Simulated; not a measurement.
# SiLiGa, PBE: a self-consistent calculation at fixed positions

Program: an electronic-structure code (development build), plane waves with its own PAW datasets. The cell matches entry 1522611 of the Crystallography Open Database, at 1.040 times its volume per atom.

## Input

Lengths are in Å, energies in eV and positions fractional. Keys for the starting density, mixing and convergence are left out.

```yaml
crystal:
  lattice:
    - [0.0, 3.085248, 3.085248]
    - [3.085248, 0.0, 3.085248]
    - [3.085248, 3.085248, 0.0]
  atoms:
    - { symbol: Si, position: [0.5, 0.5, 0.5] }
    - { symbol: Li, position: [0.0, 0.0, 0.0] }
    - { symbol: Ga, position: [0.25, 0.25, 0.25] }
kpoints:
  mp_grid: { grid: [5, 5, 5], shift: [0.0, 0.0, 0.0] }
magnetization:
  spin_polarized: false
scf:
  occupations: { method: fermi_dirac }
  lower_state_search: "off"
hamiltonian:
  pseudopotentials: { kind: paw }
  xc: pbe
basis:
  ecutwfc: 420
```

## Result

- Free energy: -4623.7658 eV per cell, -1541.2553 eV per atom (its zero depends on the PAW datasets)
- Energy extrapolated to zero smearing: -4623.7587 eV per cell
- Valence electrons: 20
- k-points at the start of the run: 10
- Spin: not polarised

Electrons near each atom are the smooth valence density's integral over a sphere (radii in Å: Si 1.40, Li 1.40, Ga 1.40). The spheres may overlap, only waves up to 11 Å⁻¹ are summed, and the values aren't ionic charges.

| Atom | Electrons |
|---|---|
| Si 1 | 3.02 |
| Li 2 | 2.60 |
| Ga 3 | 12.08 |

Long-wave Fourier components of the smooth valence density, as its integral over the cell times exp(-iG·r), in electrons:

| h k l | d, Å | Re | Im |
|---|---|---|---|
| 0 0 1 | 3.562 | 0.38 | -9.90 |
| 0 1 0 | 3.562 | 0.38 | -9.90 |
| 1 0 0 | 3.562 | 0.38 | -9.90 |
| 1 1 1 | 3.562 | 0.38 | 9.90 |
| 0 1 1 | 3.085 | -6.25 | 0.00 |
| 1 0 1 | 3.085 | -6.25 | 0.00 |
| 1 1 0 | 3.085 | -6.25 | 0.00 |
| 0 1 -1 | 2.182 | 9.06 | 0.00 |
| 1 0 -1 | 2.182 | 9.06 | 0.00 |
| 1 1 2 | 2.182 | 9.06 | 0.00 |
| 1 2 1 | 2.182 | 9.06 | 0.00 |
| 1 -1 0 | 2.182 | 9.06 | 0.00 |
| 2 1 1 | 2.182 | 9.06 | 0.00 |
| 0 1 2 | 1.861 | 1.55 | 6.46 |

This state isn't known to be the ground state.
